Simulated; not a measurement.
# Lu2SiO7, a composed functional: a self-consistent calculation at fixed positions

Program: an electronic-structure code (development build), plane waves with its own PAW datasets. The cell is a crystal's, with a point defect. It was generated, and needn't be a real material.

## Input

Lengths are in Å, energies in eV and positions fractional. Keys for the starting density, mixing and convergence are left out.

```yaml
crystal:
  lattice:
    - [3.35429, 4.398129, -0.005819]
    - [3.360204, -4.402655, -0.001489]
    - [0.976835, 0.001604, -4.603991]
  atoms:
    - { symbol: Lu, position: [0.306947, 0.697488, 0.011604] }
    - { symbol: Lu, position: [0.683515, 0.298496, 0.999971] }
    - { symbol: Si, position: [0.783968, 0.785505, 0.407769] }
    - { symbol: O, position: [0.008512, 0.998353, 0.487544] }
    - { symbol: O, position: [0.377573, 0.382927, 0.279205] }
    - { symbol: O, position: [0.624454, 0.618734, 0.715694] }
    - { symbol: O, position: [0.392817, 0.084394, 0.768533] }
    - { symbol: O, position: [0.900755, 0.61133, 0.212778] }
    - { symbol: O, position: [0.608359, 0.91609, 0.215558] }
    - { symbol: O, position: [0.081523, 0.389129, 0.78681] }
kpoints:
  mp_grid: { grid: [4, 4, 4], shift: [0.0, 0.5, 0.0] }
magnetization:
  spin_polarized: false
scf:
  occupations: { method: fermi_dirac }
  lower_state_search: "off"
hamiltonian:
  pseudopotentials: { kind: paw }
  xc: { exchange: { slater: 0.68, rpw86: 0.32 }, correlation: lda }
total_charge: 1
basis:
  ecutwfc: 420
```

## Result

- Free energy: -33815.3827 eV per cell, -3381.5383 eV per atom (its zero depends on the PAW datasets)
- Energy extrapolated to zero smearing: -33815.1323 eV per cell
- Valence electrons: 95
- k-points at the start of the run: 32
- Spin: not polarised

Electrons near each atom are the smooth valence density's integral over a sphere (radii in Å: Lu 1.40, Si 1.40, O 0.95). The spheres may overlap, only waves up to 11 Å⁻¹ are summed, and the values aren't ionic charges.

| Atom | Electrons |
|---|---|
| Lu 1 | 23.00 |
| Lu 2 | 23.06 |
| Si 3 | 7.35 |
| O 4 | 5.51 |
| O 5 | 5.36 |
| O 6 | 5.76 |
| O 7 | 5.35 |
| O 8 | 5.79 |
| O 9 | 5.81 |
| O 10 | 5.32 |

Long-wave Fourier components of the smooth valence density, as its integral over the cell times exp(-iG·r), in electrons:

| h k l | d, Å | Re | Im |
|---|---|---|---|
| 0 1 0 | 5.267 | -14.4 | 2.31 |
| 1 0 0 | 5.259 | -17.4 | 2.22 |
| 0 0 1 | 4.603 | 36.3 | -3.04 |
| 1 -1 0 | 4.400 | -20.1 | -1.05 |
| 0 1 1 | 3.793 | -9.31 | -1.41 |
| 1 0 1 | 3.793 | -13.6 | -0.89 |
| 1 1 0 | 3.283 | 21.3 | 1.29 |
| 0 1 -1 | 3.211 | -21.0 | -0.92 |
| 1 0 -1 | 3.207 | -19.9 | -0.82 |
| 1 -1 1 | 3.182 | -34.3 | -0.13 |
| 1 -1 -1 | 3.179 | -36.4 | 0.46 |
| 1 1 1 | 2.983 | 38.1 | 0.55 |
| 1 -2 0 | 2.680 | 23.6 | -0.90 |
| 2 -1 0 | 2.677 | 26.6 | 1.69 |

This state isn't known to be the ground state.
